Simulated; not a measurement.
# CdC4F6, r2SCAN: a self-consistent calculation at fixed positions

Program: an electronic-structure code (development build), plane waves with its own PAW datasets. The cell is a known structure type with other elements put in, at an estimated volume. It was generated, and needn't be a real material.

## Input

Lengths are in Å, energies in eV and positions fractional. Keys for the starting density, mixing and convergence are left out.

```yaml
crystal:
  lattice:
    - [4.907788, 0.0, 0.0]
    - [-1.675015, 5.424502, 0.0]
    - [-2.094841, -2.313909, 5.509002]
  atoms:
    - { symbol: Cd, position: [0.0, 0.0, 0.0] }
    - { symbol: C, position: [0.211, 0.131, 0.8091] }
    - { symbol: C, position: [0.789, 0.869, 0.1909] }
    - { symbol: F, position: [0.3881, 0.0127, 0.7443] }
    - { symbol: F, position: [0.6119, 0.9873, 0.2557] }
    - { symbol: C, position: [0.192, 0.324, 0.7372] }
    - { symbol: C, position: [0.808, 0.676, 0.2628] }
    - { symbol: F, position: [0.3306, 0.4104, 0.617] }
    - { symbol: F, position: [0.6694, 0.5896, 0.383] }
    - { symbol: F, position: [0.028, 0.4587, 0.7829] }
    - { symbol: F, position: [0.972, 0.5413, 0.2171] }
kpoints:
  mp_grid: { grid: [4, 4, 3], shift: [0.0, 0.5, 0.5] }
magnetization:
  spin_polarized: false
scf:
  occupations: { method: fermi_dirac, width: 0.0901 }
  lower_state_search: "off"
hamiltonian:
  pseudopotentials: { kind: paw }
  xc: r2scan
basis:
  ecutwfc: 500
```

## Result

- Free energy: -14125.1542 eV per cell, -1284.1049 eV per atom (its zero depends on the PAW datasets)
- Energy extrapolated to zero smearing: -14125.1542 eV per cell
- Valence electrons: 78
- k-points at the start of the run: 24
- Spin: not polarised

Electrons near each atom are the smooth valence density's integral over a sphere (radii in Å: Cd 1.40, C 1.06, F 0.96). The spheres may overlap, only waves up to 11 Å⁻¹ are summed, and the values aren't ionic charges.

| Atom | Electrons |
|---|---|
| Cd 1 | 19.13 |
| C 2 | 4.96 |
| C 3 | 4.96 |
| F 4 | 6.87 |
| F 5 | 6.87 |
| C 6 | 5.83 |
| C 7 | 5.83 |
| F 8 | 6.95 |
| F 9 | 6.95 |
| F 10 | 6.90 |
| F 11 | 6.90 |

Long-wave Fourier components of the smooth valence density, as its integral over the cell times exp(-iG·r), in electrons:

| h k l | d, Å | Re | Im |
|---|---|---|---|
| 0 0 1 | 5.509 | 11.9 | 0.00 |
| 0 1 0 | 5.001 | 8.36 | 0.00 |
| 0 1 -1 | 4.723 | 4.95 | 0.00 |
| 1 0 -1 | 4.407 | -4.28 | 0.00 |
| 1 0 0 | 4.215 | 16.2 | 0.00 |
| 1 -1 0 | 4.190 | 16.1 | 0.00 |
| 1 -1 -1 | 3.529 | 8.64 | 0.00 |
| 1 -1 1 | 3.170 | 4.99 | 0.00 |
| 0 1 1 | 3.146 | 34.4 | 0.00 |
| 1 1 -1 | 3.121 | 8.23 | 0.00 |
| 1 0 -2 | 2.980 | 15.4 | 0.00 |
| 0 1 -2 | 2.942 | 13.5 | 0.00 |
| 1 0 1 | 2.807 | 41.2 | 0.00 |
| 0 0 2 | 2.755 | -12.6 | 0.00 |

This state isn't known to be the ground state.
